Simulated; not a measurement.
# TbSn5GeMn6, PBE: a self-consistent calculation at fixed positions

Program: an electronic-structure code (development build), plane waves with its own PAW datasets. The cell is a crystal's, with a point defect. It was generated, and needn't be a real material.

## Input

Lengths are in Å, energies in eV and positions fractional. Keys for the starting density, mixing and convergence are left out.

```yaml
crystal:
  lattice:
    - [2.785322, 4.943215, 0.082048]
    - [-2.746323, 4.920699, 0.060515]
    - [0.035135, 0.134299, 9.069138]
  atoms:
    - { symbol: Tb, position: [0.030395, 0.982217, 0.019924] }
    - { symbol: Sn, position: [0.329754, 0.315003, 0.509154] }
    - { symbol: Ge, position: [0.682096, 0.649944, 0.491495] }
    - { symbol: Sn, position: [0.352011, 0.347206, 0.99026] }
    - { symbol: Sn, position: [0.647533, 0.650948, 0.998099] }
    - { symbol: Sn, position: [0.987417, 0.999798, 0.649139] }
    - { symbol: Sn, position: [0.989569, 0.980395, 0.346237] }
    - { symbol: Mn, position: [0.51667, 0.488162, 0.767773] }
    - { symbol: Mn, position: [0.508308, 0.968866, 0.743678] }
    - { symbol: Mn, position: [0.993456, 0.50538, 0.768262] }
    - { symbol: Mn, position: [0.999337, 0.527185, 0.251266] }
    - { symbol: Mn, position: [0.483284, 0.013725, 0.26254] }
    - { symbol: Mn, position: [0.497217, 0.501102, 0.246269] }
kpoints:
  mp_grid: { grid: [4, 4, 2], shift: [0.0, 0.5, 0.5] }
magnetization:
  spin_polarized: false
scf:
  occupations: { method: fermi_dirac }
  lower_state_search: "off"
hamiltonian:
  pseudopotentials: { kind: paw }
  xc: pbe
basis:
  ecutwfc: 420
```

## Result

- Free energy: -67744.2154 eV per cell, -5211.0935 eV per atom (its zero depends on the PAW datasets)
- Energy extrapolated to zero smearing: -67743.3877 eV per cell
- Valence electrons: 193
- k-points at the start of the run: 16
- Spin: not polarised

Electrons near each atom are the smooth valence density's integral over a sphere (radii in Å: Tb 1.40, Sn 1.40, Ge 1.40, Mn 1.40). The spheres may overlap, only waves up to 11 Å⁻¹ are summed, and the values aren't ionic charges.

| Atom | Electrons |
|---|---|
| Tb 1 | 16.89 |
| Sn 2 | 12.27 |
| Ge 3 | 12.74 |
| Sn 4 | 12.46 |
| Sn 5 | 12.47 |
| Sn 6 | 12.25 |
| Sn 7 | 12.33 |
| Mn 8 | 14.47 |
| Mn 9 | 14.36 |
| Mn 10 | 14.36 |
| Mn 11 | 14.36 |
| Mn 12 | 14.33 |
| Mn 13 | 14.36 |

Long-wave Fourier components of the smooth valence density, as its integral over the cell times exp(-iG·r), in electrons:

| h k l | d, Å | Re | Im |
|---|---|---|---|
| 0 0 1 | 9.066 | 4.02 | -1.59 |
| 1 1 0 | 4.930 | -7.71 | -0.18 |
| 1 0 0 | 4.840 | -12.0 | 0.80 |
| 0 1 0 | 4.808 | -12.7 | 5.63 |
| 0 0 2 | 4.533 | -24.0 | 3.98 |
| 1 1 1 | 4.385 | 13.4 | -3.41 |
| 1 0 1 | 4.308 | -2.53 | -7.10 |
| 1 1 -1 | 4.279 | 6.28 | 1.15 |
| 0 1 1 | 4.261 | -1.58 | -1.32 |
| 0 1 -1 | 4.234 | -5.40 | 3.43 |
| 1 0 -1 | 4.233 | 3.23 | -2.09 |
| 1 1 2 | 3.387 | 12.1 | -8.96 |
| 1 0 2 | 3.344 | 7.15 | -6.11 |
| 0 1 2 | 3.311 | 7.03 | -9.69 |

This state isn't known to be the ground state.
